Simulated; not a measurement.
# YC2, r2SCAN: a self-consistent calculation at fixed positions

Program: an electronic-structure code (development build), plane waves with its own PAW datasets. The cell is strained, with displaced atoms. It was generated, and needn't be a real material.

## Input

Lengths are in Å, energies in eV and positions fractional. Keys for the starting density, mixing and convergence are left out.

```yaml
crystal:
  lattice:
    - [0.031194, 3.57301, 0.031474]
    - [3.592162, 0.031194, 0.0377]
    - [1.779955, 1.775618, -2.991538]
  atoms:
    - { symbol: "Y", position: [0.024585, 0.000534, 0.983219] }
    - { symbol: C, position: [0.412648, 0.402983, 0.202069] }
    - { symbol: C, position: [0.613514, 0.609628, 0.77485] }
kpoints:
  mp_grid: { grid: [6, 6, 6], shift: [0.5, 0.5, 0.0] }
magnetization:
  spin_polarized: false
scf:
  occupations: { method: gaussian, width: 0.0515 }
  lower_state_search: "off"
hamiltonian:
  pseudopotentials: { kind: paw }
  xc: r2scan
basis:
  ecutwfc: 500
```

## Result

- Free energy: -4364.0443 eV per cell, -1454.6814 eV per atom (its zero depends on the PAW datasets)
- Energy extrapolated to zero smearing: -4364.0436 eV per cell
- Valence electrons: 19
- k-points at the start of the run: 108
- Spin: not polarised

Electrons near each atom are the smooth valence density's integral over a sphere (radii in Å: Y 1.40, C 1.06). The spheres may overlap, only waves up to 11 Å⁻¹ are summed, and the values aren't ionic charges.

| Atom | Electrons |
|---|---|
| Y 1 | 9.01 |
| C 2 | 4.32 |
| C 3 | 4.32 |

Long-wave Fourier components of the smooth valence density, as its integral over the cell times exp(-iG·r), in electrons:

| h k l | d, Å | Re | Im |
|---|---|---|---|
| 0 1 0 | 3.117 | 1.56 | 0.14 |
| 1 0 0 | 3.100 | 1.44 | -0.52 |
| 0 1 1 | 3.060 | 1.63 | 0.43 |
| 1 0 1 | 3.053 | 1.71 | -0.23 |
| 0 0 1 | 3.025 | 6.10 | 0.62 |
| 1 1 1 | 2.555 | 8.34 | -0.42 |
| 1 -1 0 | 2.511 | 8.06 | -0.80 |
| 1 1 0 | 1.978 | 3.40 | -0.52 |
| 1 -1 1 | 1.935 | 3.10 | -0.11 |
| 1 -1 -1 | 1.930 | 3.09 | -0.73 |
| 1 1 2 | 1.926 | 3.00 | 0.15 |
| 0 2 1 | 1.796 | 4.10 | 0.20 |
| 2 0 1 | 1.786 | 3.99 | -0.61 |
| 0 1 -1 | 1.774 | 2.75 | -0.30 |

This state isn't known to be the ground state.
